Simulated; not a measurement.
# Ru2Re4, PBE: a self-consistent calculation at fixed positions

Program: an electronic-structure code (development build), plane waves with its own PAW datasets. The cell is a known structure type with other elements put in, at an estimated volume. It was generated, and needn't be a real material.

## Input

Lengths are in Å, energies in eV and positions fractional. Keys for the starting density, mixing and convergence are left out.

```yaml
crystal:
  lattice:
    - [5.075729, 0.0, 0.0]
    - [0.0, 5.723648, 0.0]
    - [0.0, 0.0, 2.739036]
  atoms:
    - { symbol: Ru, position: [0.0, 0.0, 0.0] }
    - { symbol: Ru, position: [0.5, 0.5, 0.5] }
    - { symbol: Re, position: [0.18045, 0.35889, 0.0] }
    - { symbol: Re, position: [0.81955, 0.64111, 0.0] }
    - { symbol: Re, position: [0.68045, 0.14111, 0.5] }
    - { symbol: Re, position: [0.31955, 0.85889, 0.5] }
kpoints:
  mp_grid: { grid: [4, 3, 7], shift: [0.5, 0.0, 0.5] }
magnetization:
  spin_polarized: false
scf:
  occupations: { method: fermi_dirac, width: 0.0647 }
  lower_state_search: "off"
hamiltonian:
  pseudopotentials: { kind: paw }
  xc: pbe
basis:
  ecutwfc: 420
```

## Result

- Free energy: -55215.1933 eV per cell, -9202.5322 eV per atom (its zero depends on the PAW datasets)
- Energy extrapolated to zero smearing: -55215.1679 eV per cell
- Valence electrons: 92
- k-points at the start of the run: 16
- Spin: not polarised

Electrons near each atom are the smooth valence density's integral over a sphere (radii in Å: Ru 1.40, Re 1.40). The spheres may overlap, only waves up to 11 Å⁻¹ are summed, and the values aren't ionic charges.

| Atom | Electrons |
|---|---|
| Ru 1 | 17.11 |
| Ru 2 | 17.11 |
| Re 3 | 14.60 |
| Re 4 | 14.60 |
| Re 5 | 14.60 |
| Re 6 | 14.60 |

Long-wave Fourier components of the smooth valence density, as its integral over the cell times exp(-iG·r), in electrons:

| h k l | d, Å | Re | Im |
|---|---|---|---|
| 1 1 0 | 3.798 | 12.1 | 0.00 |
| 1 -1 0 | 3.798 | 12.1 | 0.00 |
| 0 2 0 | 2.862 | 12.3 | 0.00 |
| 2 0 0 | 2.538 | -0.97 | 0.00 |
| 1 2 0 | 2.493 | 23.4 | 0.00 |
| 1 -2 0 | 2.493 | -23.4 | 0.00 |
| 0 1 1 | 2.471 | -0.68 | 0.00 |
| 0 1 -1 | 2.471 | -0.68 | 0.00 |
| 1 0 1 | 2.410 | 26.0 | 0.00 |
| 1 0 -1 | 2.410 | 26.0 | 0.00 |
| 2 1 0 | 2.320 | -14.0 | 0.00 |
| 2 -1 0 | 2.320 | 14.0 | 0.00 |
| 1 1 1 | 2.221 | -15.4 | 0.00 |
| 1 1 -1 | 2.221 | -15.4 | 0.00 |

This state isn't known to be the ground state.
